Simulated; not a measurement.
# Ge4Ca2Be4, r2SCAN: a self-consistent calculation at fixed positions

Program: an electronic-structure code (development build), plane waves with its own PAW datasets. The cell is strained, with displaced atoms. It was generated, and needn't be a real material.

## Input

Lengths are in Å, energies in eV and positions fractional. Keys for the starting density, mixing and convergence are left out.

```yaml
crystal:
  lattice:
    - [4.12571, -0.001297, 0.002494]
    - [-0.001297, 4.12544, 0.001072]
    - [0.006154, 0.002644, 10.178438]
  atoms:
    - { symbol: Ge, position: [0.304831, 0.244845, 0.366198] }
    - { symbol: Ge, position: [0.677688, 0.753273, 0.643004] }
    - { symbol: Ca, position: [0.292881, 0.270896, 0.750923] }
    - { symbol: Ca, position: [0.810623, 0.73634, 0.242068] }
    - { symbol: Be, position: [0.20122, 0.265288, 0.11458] }
    - { symbol: Be, position: [0.712663, 0.764387, 0.896834] }
    - { symbol: Ge, position: [0.783425, 0.209587, 0.978974] }
    - { symbol: Ge, position: [0.242866, 0.706088, 0.988646] }
    - { symbol: Be, position: [0.617893, 0.315911, 0.464959] }
    - { symbol: Be, position: [0.210034, 0.742727, 0.496103] }
kpoints:
  mp_grid: { grid: [4, 4, 2], shift: [0.0, 0.0, 0.0] }
magnetization:
  spin_polarized: false
scf:
  occupations: { method: fermi_dirac, width: 0.026 }
  lower_state_search: "off"
hamiltonian:
  pseudopotentials: { kind: paw }
  xc: r2scan
basis:
  ecutwfc: 500
```

## Result

- Free energy: -21226.6595 eV per cell, -2122.6659 eV per atom (its zero depends on the PAW datasets)
- Energy extrapolated to zero smearing: -21226.6577 eV per cell
- Valence electrons: 84
- k-points at the start of the run: 20
- Spin: not polarised

Electrons near each atom are the smooth valence density's integral over a sphere (radii in Å: Ge 1.40, Ca 1.40, Be 1.31). The spheres may overlap, only waves up to 11 Å⁻¹ are summed, and the values aren't ionic charges.

| Atom | Electrons |
|---|---|
| Ge 1 | 13.41 |
| Ge 2 | 12.98 |
| Ca 3 | 8.49 |
| Ca 4 | 8.45 |
| Be 5 | 1.90 |
| Be 6 | 2.29 |
| Ge 7 | 13.20 |
| Ge 8 | 13.17 |
| Be 9 | 2.71 |
| Be 10 | 1.65 |

Long-wave Fourier components of the smooth valence density, as its integral over the cell times exp(-iG·r), in electrons:

| h k l | d, Å | Re | Im |
|---|---|---|---|
| 0 0 1 | 10.178 | 9.12 | 2.71 |
| 0 0 2 | 5.089 | 7.00 | 5.02 |
| 1 0 0 | 4.126 | -5.73 | -1.25 |
| 0 1 0 | 4.125 | -1.66 | -0.02 |
| 1 0 1 | 3.825 | 4.36 | -4.07 |
| 0 1 1 | 3.824 | -4.60 | 0.78 |
| 0 1 -1 | 3.823 | 4.11 | 0.84 |
| 1 0 -1 | 3.822 | 13.4 | 6.25 |
| 0 0 3 | 3.393 | 34.5 | 4.10 |
| 1 0 2 | 3.207 | 19.2 | -0.71 |
| 0 1 2 | 3.206 | 21.3 | -0.30 |
| 0 1 -2 | 3.204 | -20.0 | -1.20 |
| 1 0 -2 | 3.203 | -13.4 | -1.97 |
| 1 -1 0 | 2.918 | 10.1 | 3.96 |

This state isn't known to be the ground state.
